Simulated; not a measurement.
# F6KAgCs2, PBE: a self-consistent calculation at fixed positions

Program: an electronic-structure code (development build), plane waves with its own PAW datasets. The cell is disordered. It was generated, and needn't be a real material.

## Input

Lengths are in Å, energies in eV and positions fractional. Keys for the starting density, mixing and convergence are left out.

```yaml
crystal:
  lattice:
    - [5.395924, 0.143657, -0.317396]
    - [-0.385584, 5.618569, -0.394912]
    - [0.312749, 1.083137, 6.689014]
  atoms:
    - { symbol: F, position: [0.108032, 0.800999, 0.054687] }
    - { symbol: F, position: [0.636859, 0.050483, 0.17719] }
    - { symbol: F, position: [0.080598, 0.837583, 0.317218] }
    - { symbol: F, position: [0.838409, 0.835761, 0.162092] }
    - { symbol: F, position: [0.802684, 0.657635, 0.426879] }
    - { symbol: F, position: [0.562364, 0.74621, 0.282489] }
    - { symbol: K, position: [0.594249, 0.624441, 0.899438] }
    - { symbol: Ag, position: [0.692167, 0.990669, 0.508934] }
    - { symbol: Cs, position: [0.208821, 0.122837, 0.744041] }
    - { symbol: Cs, position: [0.062907, 0.350656, 0.226668] }
kpoints:
  mp_grid: { grid: [4, 3, 3], shift: [0.0, 0.0, 0.5] }
magnetization:
  spin_polarized: false
scf:
  occupations: { method: fermi_dirac }
  lower_state_search: "off"
hamiltonian:
  pseudopotentials: { kind: paw }
  xc: pbe
basis:
  ecutwfc: 420
```

## Result

- Free energy: -25304.2681 eV per cell, -2530.4268 eV per atom (its zero depends on the PAW datasets)
- Energy extrapolated to zero smearing: -25304.1511 eV per cell
- Valence electrons: 88
- k-points at the start of the run: 19
- Spin: not polarised

Electrons near each atom are the smooth valence density's integral over a sphere (radii in Å: F 0.96, K 1.40, Ag 1.40, Cs 1.40). The spheres may overlap, only waves up to 11 Å⁻¹ are summed, and the values aren't ionic charges.

| Atom | Electrons |
|---|---|
| F 1 | 6.69 |
| F 2 | 6.69 |
| F 3 | 6.68 |
| F 4 | 6.71 |
| F 5 | 6.69 |
| F 6 | 6.68 |
| K 7 | 7.83 |
| Ag 8 | 18.03 |
| Cs 9 | 6.70 |
| Cs 10 | 6.73 |

Long-wave Fourier components of the smooth valence density, as the integral over the cell of the density times exp(-iG·r), in electrons:

| h k l | d, Å | Re | Im |
|---|---|---|---|
| 0 0 1 | 6.758 | -7.77 | -24.3 |
| 0 1 0 | 5.620 | 23.8 | 24.1 |
| 1 0 0 | 5.403 | 1.47 | 23.0 |
| 0 1 1 | 4.518 | 2.94 | -3.24 |
| 1 0 -1 | 4.229 | -5.87 | -7.22 |
| 1 0 1 | 4.211 | 12.5 | -22.5 |
| 0 1 -1 | 4.148 | -25.9 | 6.88 |
| 1 -1 0 | 3.970 | 9.32 | 9.29 |
| 1 1 0 | 3.825 | -13.2 | 11.2 |
| 1 -1 -1 | 3.523 | 0.53 | -13.8 |
| 1 1 1 | 3.411 | 22.1 | -3.88 |
| 0 0 2 | 3.379 | 1.02 | 0.10 |
| 1 -1 1 | 3.330 | 5.98 | -6.53 |
| 1 1 -1 | 3.252 | 1.18 | -11.3 |

This state isn't known to be the ground state.
